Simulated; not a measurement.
# CuLiO2, PBE: a self-consistent calculation at fixed positions

Program: an electronic-structure code (development build), plane waves with its own PAW datasets. The cell is a crystal's, with a point defect. It was generated, and needn't be a real material.

## Input

Lengths are in Å, energies in eV and positions fractional. Keys for the starting density, mixing and convergence are left out.

```yaml
crystal:
  lattice:
    - [2.958537, 0.001782, 0.000232]
    - [-1.478388, 0.859181, 4.671216]
    - [1.477725, -2.565697, -0.002377]
  atoms:
    - { symbol: Cu, position: [0.948148, 0.981816, 0.99293], spin: 1.0 }
    - { symbol: Li, position: [0.568973, 0.496097, 0.414213] }
    - { symbol: O, position: [0.292174, 0.761635, 0.221122] }
    - { symbol: O, position: [0.782614, 0.240381, 0.725817] }
kpoints:
  mp_grid: { grid: [7, 4, 7], shift: [0.5, 0.5, 0.0] }
magnetization:
  spin_polarized: true
scf:
  occupations: { method: fermi_dirac }
hamiltonian:
  pseudopotentials: { kind: paw }
  xc: pbe
basis:
  ecutwfc: 420
```

## Result

- Free energy: -7963.5171 eV per cell, -1990.8793 eV per atom (its zero depends on the PAW datasets)
- Energy extrapolated to zero smearing: -7963.5028 eV per cell
- Valence electrons: 34
- k-points at the start of the run: 98
- Spin: collinear
- Total spin moment of the cell: about 1.9 μB

Electrons near each atom are the smooth valence density's integral over a sphere (radii in Å: Cu 1.40, Li 1.40, O 0.95). The spheres may overlap, only waves up to 11 Å⁻¹ are summed, and the values aren't ionic charges. The spin moments are the program's own, from other spheres that don't overlap.

| Atom | Electrons | Spin moment, μB |
|---|---|---|
| Cu 1 | 19.19 | 0.86 |
| Li 2 | 3.48 | 0.01 |
| O 3 | 5.67 | 0.43 |
| O 4 | 5.59 | 0.49 |

Long-wave Fourier components of the smooth valence density, as its integral over the cell times exp(-iG·r), in electrons:

| h k l | d, Å | Re | Im |
|---|---|---|---|
| 0 1 0 | 4.670 | 14.9 | 1.82 |
| 0 0 1 | 2.524 | 11.9 | -0.29 |
| 1 0 0 | 2.523 | 10.7 | 4.97 |
| 1 -1 1 | 2.521 | 10.7 | 3.22 |
| 0 1 -1 | 2.412 | 6.92 | 1.36 |
| 1 -1 0 | 2.407 | 6.78 | 3.66 |
| 1 0 1 | 2.405 | 6.16 | 5.35 |
| 0 2 0 | 2.335 | 6.74 | 3.04 |
| 1 1 0 | 2.070 | 18.0 | 2.88 |
| 1 -2 1 | 2.069 | 19.2 | 1.38 |
| 0 1 1 | 2.068 | 18.9 | 3.65 |
| 0 2 -1 | 1.895 | 8.60 | 2.82 |
| 1 -2 0 | 1.891 | 8.95 | 1.88 |
| 1 1 1 | 1.890 | 7.70 | 4.88 |

This state isn't known to be the ground state.
